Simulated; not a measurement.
# Eu2As2Ag2, PBE +U: a self-consistent calculation at fixed positions

Program: an electronic-structure code (development build), plane waves with its own PAW datasets. The cell is strained, with displaced atoms. It was generated, and needn't be a real material.

## Input

Lengths are in Å, energies in eV and positions fractional. Keys for the starting density, mixing and convergence are left out.

```yaml
crystal:
  lattice:
    - [2.218589, 3.845875, -0.001102]
    - [-2.226296, 3.850325, 0.000796]
    - [-0.003408, -0.000317, 7.972298]
  atoms:
    - { symbol: Eu, position: [0.041445, 0.998405, 0.003741] }
    - { symbol: Eu, position: [0.954867, 0.026347, 0.478458] }
    - { symbol: As, position: [0.396289, 0.295649, 0.270797] }
    - { symbol: As, position: [0.667385, 0.704306, 0.794193] }
    - { symbol: Ag, position: [0.350558, 0.355195, 0.751417] }
    - { symbol: Ag, position: [0.708734, 0.632374, 0.280459] }
kpoints:
  mp_grid: { grid: [5, 5, 3], shift: [0.5, 0.5, 0.5] }
magnetization:
  spin_polarized: true
scf:
  occupations: { method: fermi_dirac }
hamiltonian:
  pseudopotentials: { kind: paw }
  xc: pbe
  hubbard:
    projectors: all-electron-ortho-atomic
    sites: [{ species: Eu, l: f, u_eff: 3.32 }]
basis:
  ecutwfc: 420
```

## Result

- Free energy: -42429.7392 eV per cell, -7071.6232 eV per atom (its zero depends on the PAW datasets)
- Energy extrapolated to zero smearing: -42429.7314 eV per cell
- Valence electrons: 102
- k-points at the start of the run: 38
- Spin: collinear
- Total spin moment of the cell: about 14.0 μB

Electrons near each atom are the smooth valence density's integral over a sphere (radii in Å: Eu 1.40, As 1.40, Ag 1.40). The spheres may overlap, only waves up to 11 Å⁻¹ are summed, and the values aren't ionic charges. The spin moments are the program's own, from other spheres that don't overlap.

| Atom | Electrons | Spin moment, μB |
|---|---|---|
| Eu 1 | 14.88 | 6.83 |
| Eu 2 | 14.96 | 6.77 |
| As 3 | 14.30 | -0.04 |
| As 4 | 14.19 | -0.05 |
| Ag 5 | 18.21 | -0.01 |
| Ag 6 | 18.30 | 0.00 |

Long-wave Fourier components of the smooth valence density, as its integral over the cell times exp(-iG·r), in electrons:

| h k l | d, Å | Re | Im |
|---|---|---|---|
| 0 0 1 | 7.972 | -1.06 | -2.50 |
| 0 0 2 | 3.986 | -26.5 | 17.8 |
| 0 1 0 | 3.852 | -2.13 | -2.59 |
| 1 1 0 | 3.848 | -1.15 | 2.75 |
| 1 0 0 | 3.846 | -4.86 | 5.66 |
| 0 1 1 | 3.470 | 1.52 | 3.19 |
| 0 1 -1 | 3.468 | 1.47 | 5.13 |
| 1 1 -1 | 3.466 | 6.39 | -3.61 |
| 1 1 1 | 3.465 | -7.13 | -6.80 |
| 1 0 -1 | 3.465 | -8.44 | -2.07 |
| 1 0 1 | 3.463 | 9.27 | -7.94 |
| 0 1 2 | 2.771 | 32.2 | -2.28 |
| 0 1 -2 | 2.769 | 42.5 | 4.24 |
| 1 0 -2 | 2.769 | 46.1 | 1.43 |

This state isn't known to be the ground state.
